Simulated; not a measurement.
# ZnSe, r2SCAN with spin-orbit coupling: a self-consistent calculation at fixed positions

Program: an electronic-structure code (development build), plane waves with its own PAW datasets. The cell is strained, with displaced atoms. It was generated, and needn't be a real material.

## Input

Lengths are in Å, energies in eV and positions fractional. Keys for the starting density, mixing and convergence are left out.

```yaml
crystal:
  lattice:
    - [-0.058325, 2.966628, 2.950201]
    - [2.868008, -0.01558, 2.907457]
    - [2.833496, 2.889371, 0.018932]
  atoms:
    - { symbol: Zn, position: [0.15203, 0.243405, 0.322225] }
    - { symbol: Se, position: [0.00253, 0.030757, 0.999445] }
kpoints:
  mp_grid: { grid: [5, 5, 5], shift: [0.5, 0.0, 0.0] }
magnetization:
  noncollinear: true
  spin_orbit: true
scf:
  occupations: { method: fermi_dirac }
hamiltonian:
  pseudopotentials: { kind: paw_fr }
  xc: r2scan
basis:
  ecutwfc: 500
```

## Result

- Free energy: -8799.5544 eV per cell, -4399.7772 eV per atom (its zero depends on the PAW datasets)
- Energy extrapolated to zero smearing: -8799.5544 eV per cell
- Valence electrons: 28
- k-points at the start of the run: 63
- Spin: spinor wavefunctions, with every site's spin moment under 0.01 μB

Electrons near each atom are the smooth valence density's integral over a sphere (radii in Å: Zn 1.40, Se 1.40). The spheres may overlap, only waves up to 11 Å⁻¹ are summed, and the values aren't ionic charges.

| Atom | Electrons |
|---|---|
| Zn 1 | 11.30 |
| Se 2 | 15.20 |

Long-wave Fourier components of the smooth valence density, as its integral over the cell times exp(-iG·r), in electrons:

| h k l | d, Å | Re | Im |
|---|---|---|---|
| 1 0 0 | 3.430 | 17.0 | -7.50 |
| 0 1 0 | 3.364 | 11.9 | -11.1 |
| 1 1 1 | 3.339 | 9.65 | 6.27 |
| 0 0 1 | 3.312 | 7.77 | -7.87 |
| 1 0 1 | 2.934 | 2.56 | -1.47 |
| 1 1 0 | 2.919 | 3.92 | -7.31 |
| 0 1 1 | 2.879 | 2.89 | 1.30 |
| 2 1 1 | 2.091 | 12.5 | 3.14 |
| 1 -1 0 | 2.088 | 13.6 | 5.08 |
| 1 0 -1 | 2.058 | 11.1 | 5.67 |
| 0 1 -1 | 2.048 | 13.5 | 1.60 |
| 1 2 1 | 2.042 | 13.6 | -1.45 |
| 1 1 2 | 2.023 | 13.9 | -3.17 |
| 2 0 1 | 1.793 | 2.75 | 3.96 |

This state isn't known to be the ground state.
